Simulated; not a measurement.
# Cr2Na4F8, a composed functional: a self-consistent calculation at fixed positions

Program: an electronic-structure code (development build), plane waves with its own PAW datasets. The cell is strained, with displaced atoms. It was generated, and needn't be a real material.

## Input

Lengths are in Å, energies in eV and positions fractional. Keys for the starting density, mixing and convergence are left out.

```yaml
crystal:
  lattice:
    - [3.332713, -0.085238, 0.095223]
    - [-0.243111, 9.362523, 0.252261]
    - [-0.119461, 0.156641, 5.595539]
  atoms:
    - { symbol: Cr, position: [0.964982, 0.013181, 0.979898] }
    - { symbol: Cr, position: [0.049139, 0.506664, 0.497072] }
    - { symbol: Na, position: [0.514991, 0.17793, 0.410214] }
    - { symbol: Na, position: [0.47095, 0.672719, 0.052384] }
    - { symbol: Na, position: [0.473349, 0.784336, 0.56591] }
    - { symbol: Na, position: [0.510931, 0.321529, 0.92442] }
    - { symbol: F, position: [0.540884, 0.445514, 0.251091] }
    - { symbol: F, position: [0.445887, 0.944249, 0.233088] }
    - { symbol: F, position: [0.430427, 0.534149, 0.717109] }
    - { symbol: F, position: [0.557013, 0.076665, 0.792516] }
    - { symbol: F, position: [0.945618, 0.174123, 0.140298] }
    - { symbol: F, position: [0.006312, 0.697571, 0.371176] }
    - { symbol: F, position: [0.999024, 0.807077, 0.838586] }
    - { symbol: F, position: [0.029819, 0.320303, 0.615782] }
kpoints:
  mp_grid: { grid: [5, 2, 3], shift: [0.5, 0.0, 0.0] }
magnetization:
  spin_polarized: false
scf:
  occupations: { method: fermi_dirac, width: 0.1378 }
  lower_state_search: "off"
hamiltonian:
  pseudopotentials: { kind: paw }
  xc: { exchange: r2scan, correlation: pbesol }
basis:
  ecutwfc: 500
```

## Result

- Free energy: -19234.9549 eV per cell, -1373.9253 eV per atom (its zero depends on the PAW datasets)
- Energy extrapolated to zero smearing: -19234.6497 eV per cell
- Valence electrons: 120
- k-points at the start of the run: 16
- Spin: not polarised

Electrons near each atom are the smooth valence density's integral over a sphere (radii in Å: Cr 1.40, Na 1.40, F 0.96). The spheres may overlap, only waves up to 11 Å⁻¹ are summed, and the values aren't ionic charges.

| Atom | Electrons |
|---|---|
| Cr 1 | 13.86 |
| Cr 2 | 14.15 |
| Na 3 | 8.41 |
| Na 4 | 8.32 |
| Na 5 | 8.54 |
| Na 6 | 8.38 |
| F 7 | 6.75 |
| F 8 | 6.74 |
| F 9 | 6.83 |
| F 10 | 6.81 |
| F 11 | 6.84 |
| F 12 | 6.81 |
| F 13 | 6.76 |
| F 14 | 6.82 |

Long-wave Fourier components of the smooth valence density, as its integral over the cell times exp(-iG·r), in electrons:

| h k l | d, Å | Re | Im |
|---|---|---|---|
| 0 1 0 | 9.342 | -2.37 | -1.03 |
| 0 0 1 | 5.590 | -0.31 | 1.02 |
| 0 1 1 | 4.920 | 21.7 | -4.48 |
| 0 1 -1 | 4.683 | 23.2 | -2.18 |
| 0 2 0 | 4.671 | 3.63 | -5.64 |
| 0 2 1 | 3.687 | -2.98 | -2.60 |
| 0 2 -1 | 3.490 | 9.81 | -0.95 |
| 1 0 0 | 3.331 | -7.32 | -2.39 |
| 1 -1 0 | 3.189 | -4.49 | 6.27 |
| 0 3 0 | 3.114 | -1.92 | -10.2 |
| 1 1 0 | 3.088 | 9.45 | 9.39 |
| 1 0 1 | 2.873 | -1.10 | 9.27 |
| 1 0 -1 | 2.850 | -4.57 | 5.43 |
| 0 0 2 | 2.795 | 10.5 | 4.07 |

This state isn't known to be the ground state.
